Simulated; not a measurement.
# O6HfGd2N6, PBE +U: a self-consistent calculation at fixed positions

Program: an electronic-structure code (development build), plane waves with its own PAW datasets. The cell is a known structure type with other elements put in, at an estimated volume. It was generated, and needn't be a real material.

## Input

Lengths are in Å, energies in eV and positions fractional. Keys for the starting density, mixing and convergence are left out.

```yaml
crystal:
  lattice:
    - [3.137986, 1.811718, 4.951963]
    - [-3.137986, 1.811718, 4.951963]
    - [0.0, -3.623436, 4.951963]
  atoms:
    - { symbol: O, position: [0.587, 0.866, 0.29] }
    - { symbol: O, position: [0.29, 0.587, 0.866] }
    - { symbol: O, position: [0.866, 0.29, 0.587] }
    - { symbol: O, position: [0.413, 0.134, 0.71] }
    - { symbol: O, position: [0.71, 0.413, 0.134] }
    - { symbol: O, position: [0.134, 0.71, 0.413] }
    - { symbol: Hf, position: [0.5, 0.5, 0.5] }
    - { symbol: Gd, position: [0.8323, 0.8324, 0.8323], spin: 7.0 }
    - { symbol: Gd, position: [0.1677, 0.1676, 0.1677], spin: 7.0 }
    - { symbol: "N", position: [0.64, 0.94, 0.37] }
    - { symbol: "N", position: [0.37, 0.64, 0.94] }
    - { symbol: "N", position: [0.94, 0.37, 0.64] }
    - { symbol: "N", position: [0.36, 0.06, 0.63] }
    - { symbol: "N", position: [0.63, 0.36, 0.06] }
    - { symbol: "N", position: [0.06, 0.63, 0.36] }
kpoints:
  mp_grid: { grid: [4, 4, 4], shift: [0.0, 0.0, 0.0] }
magnetization:
  spin_polarized: true
scf:
  occupations: { method: fermi_dirac }
hamiltonian:
  pseudopotentials: { kind: paw }
  xc: pbe
  hubbard:
    sites: [{ species: Gd, l: f, u_eff: 7.13 }]
    projectors: all-electron-ortho-atomic
basis:
  ecutwfc: 420
```

## Result

- Free energy: -40061.4771 eV per cell, -2670.7651 eV per atom (its zero depends on the PAW datasets)
- Energy extrapolated to zero smearing: -40061.3753 eV per cell
- Valence electrons: 128
- k-points at the start of the run: 36
- Spin: collinear
- Total spin moment of the cell: about 15.0 μB

Electrons near each atom are the smooth valence density's integral over a sphere (radii in Å: O 0.95, Hf 1.40, Gd 1.40, N 1.02). The spheres may overlap, only waves up to 11 Å⁻¹ are summed, and the values aren't ionic charges. The spin moments are the program's own, from other spheres that don't overlap.

| Atom | Electrons | Spin moment, μB |
|---|---|---|
| O 1 | 6.66 | -0.01 |
| O 2 | 6.66 | -0.01 |
| O 3 | 6.66 | -0.01 |
| O 4 | 6.66 | -0.01 |
| O 5 | 6.66 | -0.01 |
| O 6 | 6.66 | -0.01 |
| Hf 7 | 24.41 | -0.02 |
| Gd 8 | 15.76 | 7.11 |
| Gd 9 | 15.76 | 7.11 |
| N 10 | 6.41 | 0.00 |
| N 11 | 6.41 | 0.00 |
| N 12 | 6.41 | 0.00 |
| N 13 | 6.41 | 0.00 |
| N 14 | 6.41 | 0.00 |
| N 15 | 6.41 | 0.00 |

Long-wave Fourier components of the smooth valence density, as its integral over the cell times exp(-iG·r), in electrons:

| h k l | d, Å | Re | Im |
|---|---|---|---|
| 0 0 1 | 5.104 | -15.9 | 0.00 |
| 1 0 0 | 5.104 | -15.9 | 0.00 |
| 0 1 0 | 5.104 | -15.9 | 0.00 |
| 1 1 1 | 4.952 | -27.3 | 0.00 |
| 1 1 0 | 4.386 | 8.51 | 0.00 |
| 1 0 1 | 4.386 | 8.50 | 0.00 |
| 0 1 1 | 4.386 | 8.51 | 0.00 |
| 0 1 -1 | 3.138 | 18.0 | 0.00 |
| 1 0 -1 | 3.138 | 18.0 | 0.00 |
| 1 -1 0 | 3.138 | 18.0 | 0.00 |
| 1 1 2 | 3.066 | 1.94 | 0.00 |
| 2 1 1 | 3.066 | 1.94 | 0.00 |
| 1 2 1 | 3.066 | 1.93 | 0.00 |
| 1 1 -1 | 2.673 | 1.74 | 0.00 |

This state isn't known to be the ground state.
